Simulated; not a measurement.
# Br8As2Li2Be2, a composed functional: a self-consistent calculation at fixed positions

Program: an electronic-structure code (development build), plane waves with its own PAW datasets. The cell is a stack of two films. It was generated, and needn't be a real material.

## Input

Lengths are in Å, energies in eV and positions fractional. Keys for the starting density, mixing and convergence are left out.

```yaml
crystal:
  lattice:
    - [7.509969, 0.029173, 0.016998]
    - [0.015293, 3.950721, 0.010996]
    - [0.030418, 0.037537, 13.48192]
  atoms:
    - { symbol: Br, position: [0.183449, 0.252276, 0.224342] }
    - { symbol: Br, position: [0.170247, 0.531716, 0.56192] }
    - { symbol: Br, position: [0.648217, 0.392085, 0.124778] }
    - { symbol: Br, position: [0.657741, 0.689094, 0.476181] }
    - { symbol: Br, position: [0.343382, 0.050743, 0.306716] }
    - { symbol: Br, position: [0.354207, 0.359246, 0.652815] }
    - { symbol: Br, position: [0.855827, 0.529089, 0.039208] }
    - { symbol: Br, position: [0.860666, 0.859238, 0.390235] }
    - { symbol: As, position: [0.356837, 0.081703, 0.894572] }
    - { symbol: As, position: [0.827964, 0.590521, 0.787172] }
    - { symbol: Li, position: [0.886472, 0.152536, 0.894266] }
    - { symbol: Li, position: [0.259548, 0.585906, 0.790294] }
    - { symbol: Be, position: [0.580443, 0.156993, 0.793797] }
    - { symbol: Be, position: [0.570355, 0.606902, 0.90867] }
kpoints:
  mp_grid: { grid: [3, 5, 2], shift: [0.5, 0.0, 0.0] }
magnetization:
  spin_polarized: false
scf:
  occupations: { method: fermi_dirac }
  lower_state_search: "off"
hamiltonian:
  pseudopotentials: { kind: paw }
  xc: { exchange: r2scan, correlation: pbesol }
basis:
  ecutwfc: 500
```

## Result

- Free energy: -32722.7741 eV per cell, -2337.3410 eV per atom (its zero depends on the PAW datasets)
- Energy extrapolated to zero smearing: -32722.7487 eV per cell
- Valence electrons: 96
- k-points at the start of the run: 16
- Spin: not polarised

Electrons near each atom are the smooth valence density's integral over a sphere (radii in Å: Br 1.40, As 1.40, Li 1.40, Be 1.31). The spheres may overlap, only waves up to 11 Å⁻¹ are summed, and the values aren't ionic charges.

| Atom | Electrons |
|---|---|
| Br 1 | 6.84 |
| Br 2 | 6.52 |
| Br 3 | 6.44 |
| Br 4 | 6.39 |
| Br 5 | 6.83 |
| Br 6 | 6.63 |
| Br 7 | 6.49 |
| Br 8 | 6.39 |
| As 9 | 14.14 |
| As 10 | 14.02 |
| Li 11 | 2.86 |
| Li 12 | 2.98 |
| Be 13 | 1.65 |
| Be 14 | 1.46 |

Long-wave Fourier components of the smooth valence density, as the integral over the cell of the density times exp(-iG·r), in electrons:

| h k l | d, Å | Re | Im |
|---|---|---|---|
| 0 0 1 | 13.482 | 8.19 | 14.3 |
| 1 0 0 | 7.510 | -4.09 | 0.66 |
| 0 0 2 | 6.741 | -7.32 | 16.9 |
| 1 0 1 | 6.573 | -4.14 | 1.91 |
| 1 0 -1 | 6.548 | -2.07 | 4.49 |
| 1 0 2 | 5.028 | -3.90 | 0.79 |
| 1 0 -2 | 5.005 | -1.67 | 5.67 |
| 0 0 3 | 4.494 | -13.9 | 1.95 |
| 0 1 0 | 3.951 | -9.37 | -2.97 |
| 1 0 3 | 3.864 | 31.1 | -16.1 |
| 1 0 -3 | 3.849 | -30.1 | 2.38 |
| 0 1 1 | 3.797 | -0.95 | -19.5 |
| 0 1 -1 | 3.785 | 7.19 | -0.65 |
| 2 0 0 | 3.755 | -21.6 | 23.4 |

This state isn't known to be the ground state.
